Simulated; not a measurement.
# Na8Hg2P4, r2SCAN: a self-consistent calculation at fixed positions

Program: an electronic-structure code (development build), plane waves with its own PAW datasets. The cell is strained, with displaced atoms. It was generated, and needn't be a real material.

## Input

Lengths are in Å, energies in eV and positions fractional. Keys for the starting density, mixing and convergence are left out.

```yaml
crystal:
  lattice:
    - [7.501051, 4.323787, 0.015731]
    - [-2.467477, 4.266849, -0.037429]
    - [0.028583, -2.901263, 8.585401]
  atoms:
    - { symbol: Na, position: [0.122246, 0.298585, 0.624399] }
    - { symbol: Na, position: [0.607755, 0.796359, 0.610025] }
    - { symbol: Na, position: [0.410167, 0.176742, 0.363621] }
    - { symbol: Na, position: [0.912194, 0.70907, 0.377902] }
    - { symbol: Hg, position: [0.981864, 0.010904, 0.015818] }
    - { symbol: Hg, position: [0.501424, 0.514733, 0.002357] }
    - { symbol: P, position: [0.044059, 0.143526, 0.284262] }
    - { symbol: P, position: [0.544627, 0.629458, 0.259309] }
    - { symbol: P, position: [0.450215, 0.391304, 0.72079] }
    - { symbol: P, position: [0.961586, 0.878725, 0.7275] }
    - { symbol: Na, position: [0.164253, 0.572835, 0.188327] }
    - { symbol: Na, position: [0.69252, 0.09498, 0.205815] }
    - { symbol: Na, position: [0.307357, 0.876752, 0.786084] }
    - { symbol: Na, position: [0.8018, 0.397655, 0.799874] }
kpoints:
  mp_grid: { grid: [2, 4, 2], shift: [0.0, 0.5, 0.0] }
magnetization:
  spin_polarized: false
scf:
  occupations: { method: fermi_dirac }
  lower_state_search: "off"
hamiltonian:
  pseudopotentials: { kind: paw }
  xc: r2scan
basis:
  ecutwfc: 500
```

## Result

- Free energy: -42607.1331 eV per cell, -3043.3667 eV per atom (its zero depends on the PAW datasets)
- Energy extrapolated to zero smearing: -42607.1325 eV per cell
- Valence electrons: 132
- k-points at the start of the run: 8
- Spin: not polarised

Electrons near each atom are the smooth valence density's integral over a sphere (radii in Å: Na 1.40, Hg 1.40, P 1.39). The spheres may overlap, only waves up to 11 Å⁻¹ are summed, and the values aren't ionic charges.

| Atom | Electrons |
|---|---|
| Na 1 | 8.28 |
| Na 2 | 8.24 |
| Na 3 | 8.25 |
| Na 4 | 8.27 |
| Hg 5 | 18.76 |
| Hg 6 | 18.86 |
| P 7 | 4.58 |
| P 8 | 4.70 |
| P 9 | 4.49 |
| P 10 | 4.40 |
| Na 11 | 8.28 |
| Na 12 | 8.30 |
| Na 13 | 8.31 |
| Na 14 | 8.26 |

Long-wave Fourier components of the smooth valence density, as its integral over the cell times exp(-iG·r), in electrons:

| h k l | d, Å | Re | Im |
|---|---|---|---|
| 0 0 1 | 8.569 | 20.4 | -2.65 |
| 1 0 0 | 8.543 | 0.58 | 2.08 |
| 1 0 -1 | 6.611 | -1.38 | 4.71 |
| 1 0 1 | 5.611 | 2.35 | 0.14 |
| 0 1 -1 | 4.755 | -0.74 | 2.44 |
| 0 1 0 | 4.718 | -0.23 | 0.80 |
| 0 0 2 | 4.284 | -5.81 | -5.36 |
| 2 0 0 | 4.271 | 29.5 | -0.15 |
| 1 1 -1 | 4.230 | 21.1 | -3.35 |
| 1 -1 0 | 4.217 | 25.6 | 4.90 |
| 1 0 -2 | 4.107 | 1.69 | 4.67 |
| 2 0 -1 | 4.098 | 23.1 | 11.0 |
| 1 -1 1 | 4.084 | 16.2 | 4.51 |
| 1 1 0 | 4.048 | 18.3 | 0.69 |

This state isn't known to be the ground state.
